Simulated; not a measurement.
# Fe4Tm2Si4, r2SCAN: a self-consistent calculation at fixed positions

Program: an electronic-structure code (development build), plane waves with its own PAW datasets. The cell is a crystal's, with a point defect. It was generated, and needn't be a real material.

## Input

Lengths are in Å, energies in eV and positions fractional. Keys for the starting density, mixing and convergence are left out.

```yaml
crystal:
  lattice:
    - [-2.03761, 1.859548, 4.973997]
    - [3.935144, -0.020933, -0.044726]
    - [-0.041866, 7.945608, -0.206201]
  atoms:
    - { symbol: Fe, position: [0.538426, 0.273747, 0.608854] }
    - { symbol: Fe, position: [0.503551, 0.259118, 0.141787] }
    - { symbol: Tm, position: [0.517844, 0.746217, 0.863573] }
    - { symbol: Fe, position: [0.501296, 0.749097, 0.377895] }
    - { symbol: Si, position: [0.771993, 0.401249, 0.300576] }
    - { symbol: Si, position: [0.761749, 0.364138, 0.80665] }
    - { symbol: Si, position: [0.264361, 0.614558, 0.186832] }
    - { symbol: Si, position: [0.25625, 0.639247, 0.687451] }
    - { symbol: Tm, position: [0.970614, 0.97156, 0.024095] }
    - { symbol: Fe, position: [0.981972, 0.989056, 0.505399] }
kpoints:
  mp_grid: { grid: [4, 5, 3], shift: [0.0, 0.0, 0.5] }
magnetization:
  spin_polarized: false
scf:
  occupations: { method: fermi_dirac }
  lower_state_search: standard
hamiltonian:
  pseudopotentials: { kind: paw }
  xc: r2scan
basis:
  ecutwfc: 500
```

## Result

- Free energy: -46337.6441 eV per cell, -4633.7644 eV per atom (its zero depends on the PAW datasets)
- Energy extrapolated to zero smearing: -46337.1814 eV per cell
- Valence electrons: 126
- k-points at the start of the run: 31
- Spin: not polarised

Electrons near each atom are the smooth valence density's integral over a sphere (radii in Å: Fe 1.40, Tm 1.40, Si 1.40). The spheres may overlap, only waves up to 11 Å⁻¹ are summed, and the values aren't ionic charges.

| Atom | Electrons |
|---|---|
| Fe 1 | 15.99 |
| Fe 2 | 16.14 |
| Tm 3 | 21.77 |
| Fe 4 | 15.94 |
| Si 5 | 3.82 |
| Si 6 | 3.97 |
| Si 7 | 3.87 |
| Si 8 | 3.74 |
| Tm 9 | 20.94 |
| Fe 10 | 15.03 |

Long-wave Fourier components of the smooth valence density, as its integral over the cell times exp(-iG·r), in electrons:

| h k l | d, Å | Re | Im |
|---|---|---|---|
| 0 0 1 | 7.516 | 7.09 | 0.76 |
| 1 0 0 | 4.997 | -28.1 | 11.2 |
| 1 0 1 | 4.973 | 1.07 | -4.19 |
| 0 0 2 | 3.758 | 22.0 | -1.27 |
| 1 -1 0 | 3.691 | 27.1 | 5.66 |
| 1 0 -1 | 3.650 | 6.26 | 5.31 |
| 0 1 0 | 3.631 | 21.7 | 9.07 |
| 1 0 2 | 3.622 | 28.7 | -6.49 |
| 1 -1 1 | 3.485 | 1.02 | 1.60 |
| 0 1 1 | 3.430 | -0.67 | 3.34 |
| 1 -1 -1 | 3.164 | 12.4 | 5.18 |
| 0 1 -1 | 3.130 | 10.0 | 8.05 |
| 1 -1 2 | 2.810 | -19.0 | -3.59 |
| 0 1 2 | 2.778 | -18.1 | -1.61 |

This state isn't known to be the ground state.
